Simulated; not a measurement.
# SrRuO3, PBE: a self-consistent calculation at fixed positions

Program: an electronic-structure code (development build), plane waves with its own PAW datasets. The cell is a known structure type with other elements put in, at an estimated volume. It was generated, and needn't be a real material.

## Input

Lengths are in Å, energies in eV and positions fractional. Keys for the starting density, mixing and convergence are left out.

```yaml
crystal:
  lattice:
    - [3.857437, 0.0, 0.0]
    - [0.0, 3.857437, 0.0]
    - [0.0, 0.0, 3.857437]
  atoms:
    - { symbol: Sr, position: [0.0, 0.0, 0.0] }
    - { symbol: Ru, position: [0.5, 0.5, 0.5] }
    - { symbol: O, position: [0.5, 0.5, 0.0] }
    - { symbol: O, position: [0.0, 0.5, 0.5] }
    - { symbol: O, position: [0.5, 0.0, 0.5] }
kpoints:
  mp_grid: { grid: [5, 5, 5], shift: [0.0, 0.0, 0.0] }
magnetization:
  spin_polarized: false
scf:
  occupations: { method: fermi_dirac, width: 0.0695 }
  lower_state_search: "off"
hamiltonian:
  pseudopotentials: { kind: paw }
  xc: pbe
basis:
  ecutwfc: 420
```

## Result

- Free energy: -11126.2487 eV per cell, -2225.2497 eV per atom (its zero depends on the PAW datasets)
- Energy extrapolated to zero smearing: -11126.1934 eV per cell
- Valence electrons: 44
- k-points at the start of the run: 10
- Spin: not polarised

Electrons near each atom are the smooth valence density's integral over a sphere (radii in Å: Sr 1.40, Ru 1.40, O 0.95). The spheres may overlap, only waves up to 11 Å⁻¹ are summed, and the values aren't ionic charges.

| Atom | Electrons |
|---|---|
| Sr 1 | 8.09 |
| Ru 2 | 16.23 |
| O 3 | 5.79 |
| O 4 | 5.79 |
| O 5 | 5.79 |

Long-wave Fourier components of the smooth valence density, as its integral over the cell times exp(-iG·r), in electrons:

| h k l | d, Å | Re | Im |
|---|---|---|---|
| 0 0 1 | 3.857 | -10.5 | 0.00 |
| 0 1 0 | 3.857 | -10.5 | 0.00 |
| 1 0 0 | 3.857 | -10.5 | 0.00 |
| 0 1 1 | 2.728 | 8.54 | 0.00 |
| 0 1 -1 | 2.728 | 8.54 | 0.00 |
| 1 0 1 | 2.728 | 8.54 | 0.00 |
| 1 0 -1 | 2.728 | 8.54 | 0.00 |
| 1 1 0 | 2.728 | 8.54 | 0.00 |
| 1 -1 0 | 2.728 | 8.54 | 0.00 |
| 1 1 1 | 2.227 | 6.54 | 0.00 |
| 1 1 -1 | 2.227 | 6.54 | 0.00 |
| 1 -1 1 | 2.227 | 6.54 | 0.00 |
| 1 -1 -1 | 2.227 | 6.54 | 0.00 |
| 0 0 2 | 1.929 | 16.1 | 0.00 |

This state isn't known to be the ground state.
